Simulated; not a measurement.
# Ba2CoO6V, PBE: a self-consistent calculation at fixed positions

Program: an electronic-structure code (development build), plane waves with its own PAW datasets. The cell is a known structure type with other elements put in, then strained and with its atoms displaced. It was generated, and needn't be a real material.

## Input

Lengths are in Å, energies in eV and positions fractional. Keys for the starting density, mixing and convergence are left out.

```yaml
crystal:
  lattice:
    - [-0.059882, 4.095144, 4.036299]
    - [4.119101, -0.038157, 4.014573]
    - [4.154668, 4.108985, -0.073723]
  atoms:
    - { symbol: Ba, position: [0.243628, 0.2572, 0.239085] }
    - { symbol: Ba, position: [0.757059, 0.752961, 0.745083] }
    - { symbol: Co, position: [0.98553, 0.022799, 0.982843] }
    - { symbol: O, position: [0.728857, 0.284618, 0.262951] }
    - { symbol: O, position: [0.221264, 0.752192, 0.283932] }
    - { symbol: O, position: [0.229078, 0.747364, 0.730458] }
    - { symbol: O, position: [0.742561, 0.266488, 0.722262] }
    - { symbol: O, position: [0.276694, 0.276767, 0.731983] }
    - { symbol: O, position: [0.739094, 0.720483, 0.258578] }
    - { symbol: V, position: [0.482582, 0.500128, 0.508219] }
kpoints:
  mp_grid: { grid: [4, 4, 4], shift: [0.5, 0.0, 0.5] }
magnetization:
  spin_polarized: false
scf:
  occupations: { method: fermi_dirac }
  lower_state_search: "off"
hamiltonian:
  pseudopotentials: { kind: paw }
  xc: pbe
basis:
  ecutwfc: 420
```

## Result

- Free energy: -23347.7546 eV per cell, -2334.7755 eV per atom (its zero depends on the PAW datasets)
- Energy extrapolated to zero smearing: -23347.6514 eV per cell
- Valence electrons: 86
- k-points at the start of the run: 32
- Spin: not polarised

Electrons near each atom are the smooth valence density's integral over a sphere (radii in Å: Ba 1.40, Co 1.39, O 0.95, V 1.40). The spheres may overlap, only waves up to 11 Å⁻¹ are summed, and the values aren't ionic charges.

| Atom | Electrons |
|---|---|
| Ba 1 | 7.37 |
| Ba 2 | 7.38 |
| Co 3 | 16.17 |
| O 4 | 5.59 |
| O 5 | 5.57 |
| O 6 | 5.59 |
| O 7 | 5.60 |
| O 8 | 5.67 |
| O 9 | 5.57 |
| V 10 | 13.50 |

Long-wave Fourier components of the smooth valence density, as its integral over the cell times exp(-iG·r), in electrons:

| h k l | d, Å | Re | Im |
|---|---|---|---|
| 0 0 1 | 4.801 | 0.34 | 2.07 |
| 1 0 0 | 4.778 | 4.27 | 0.38 |
| 0 1 0 | 4.745 | 0.32 | -1.86 |
| 1 1 1 | 4.686 | -1.79 | 0.11 |
| 0 1 1 | 4.166 | 23.5 | -0.80 |
| 1 0 1 | 4.121 | 23.1 | 3.23 |
| 1 1 0 | 4.061 | 23.7 | 2.00 |
| 1 0 -1 | 2.942 | 17.9 | 1.59 |
| 1 -1 0 | 2.939 | 18.0 | -0.14 |
| 1 1 2 | 2.921 | 18.4 | 1.89 |
| 0 1 -1 | 2.911 | 17.9 | -3.71 |
| 1 2 1 | 2.875 | 18.7 | -0.50 |
| 2 1 1 | 2.874 | 17.6 | 3.97 |
| 1 -1 -1 | 2.521 | 7.18 | 0.97 |

This state isn't known to be the ground state.
